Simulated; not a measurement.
# BaTiGe2N6, r2SCAN: a self-consistent calculation at fixed positions

Program: an electronic-structure code (development build), plane waves with its own PAW datasets. The cell is a known structure type with other elements put in, at an estimated volume. It was generated, and needn't be a real material.

## Input

Lengths are in Å, energies in eV and positions fractional. Keys for the starting density, mixing and convergence are left out.

```yaml
crystal:
  lattice:
    - [2.696931, 4.671221, 0.0]
    - [-2.696931, 4.671221, 0.0]
    - [-2.696931, 1.55707, 5.867626]
  atoms:
    - { symbol: Ba, position: [0.0, 0.0, 0.0] }
    - { symbol: Ti, position: [0.5, 0.0, 0.5] }
    - { symbol: Ge, position: [0.7658, 0.4684, 0.2974] }
    - { symbol: Ge, position: [0.2342, 0.5316, 0.7026] }
    - { symbol: "N", position: [0.0767, 0.2869, 0.2905] }
    - { symbol: "N", position: [0.6364, 0.7862, 0.2905] }
    - { symbol: "N", position: [0.5774, 0.3459, 0.2905] }
    - { symbol: "N", position: [0.9233, 0.7131, 0.7095] }
    - { symbol: "N", position: [0.3636, 0.2138, 0.7095] }
    - { symbol: "N", position: [0.4226, 0.6541, 0.7095] }
kpoints:
  mp_grid: { grid: [4, 4, 3], shift: [0.0, 0.0, 0.5] }
magnetization:
  spin_polarized: false
scf:
  occupations: { method: fermi_dirac }
  lower_state_search: "off"
hamiltonian:
  pseudopotentials: { kind: paw }
  xc: r2scan
basis:
  ecutwfc: 500
```

## Result

- Free energy: -19367.6471 eV per cell, -1936.7647 eV per atom (its zero depends on the PAW datasets)
- Energy extrapolated to zero smearing: -19367.5338 eV per cell
- Valence electrons: 80
- k-points at the start of the run: 26
- Spin: not polarised

Electrons near each atom are the smooth valence density's integral over a sphere (radii in Å: Ba 1.40, Ti 1.40, Ge 1.40, N 1.02). The spheres may overlap, only waves up to 11 Å⁻¹ are summed, and the values aren't ionic charges.

| Atom | Electrons |
|---|---|
| Ba 1 | 7.29 |
| Ti 2 | 11.40 |
| Ge 3 | 17.31 |
| Ge 4 | 17.31 |
| N 5 | 5.29 |
| N 6 | 5.29 |
| N 7 | 5.29 |
| N 8 | 5.29 |
| N 9 | 5.29 |
| N 10 | 5.29 |

Long-wave Fourier components of the smooth valence density, as its integral over the cell times exp(-iG·r), in electrons:

| h k l | d, Å | Re | Im |
|---|---|---|---|
| 0 0 1 | 5.868 | -17.2 | 0.00 |
| 0 1 1 | 4.515 | -6.87 | 0.00 |
| 1 0 0 | 4.515 | -6.87 | 0.00 |
| 1 1 0 | 4.515 | -6.87 | 0.00 |
| 1 0 -1 | 4.126 | -12.4 | 0.00 |
| 1 1 1 | 4.126 | -12.4 | 0.00 |
| 0 1 0 | 4.126 | -12.4 | 0.00 |
| 0 1 2 | 3.203 | 36.2 | 0.00 |
| 1 0 1 | 3.203 | 36.2 | 0.00 |
| 1 1 -1 | 3.203 | 36.2 | 0.00 |
| 0 0 2 | 2.934 | -23.4 | 0.00 |
| 1 0 -2 | 2.812 | 11.4 | 0.00 |
| 1 1 2 | 2.812 | 11.4 | 0.00 |
| 0 1 -1 | 2.812 | 11.4 | 0.00 |

This state isn't known to be the ground state.
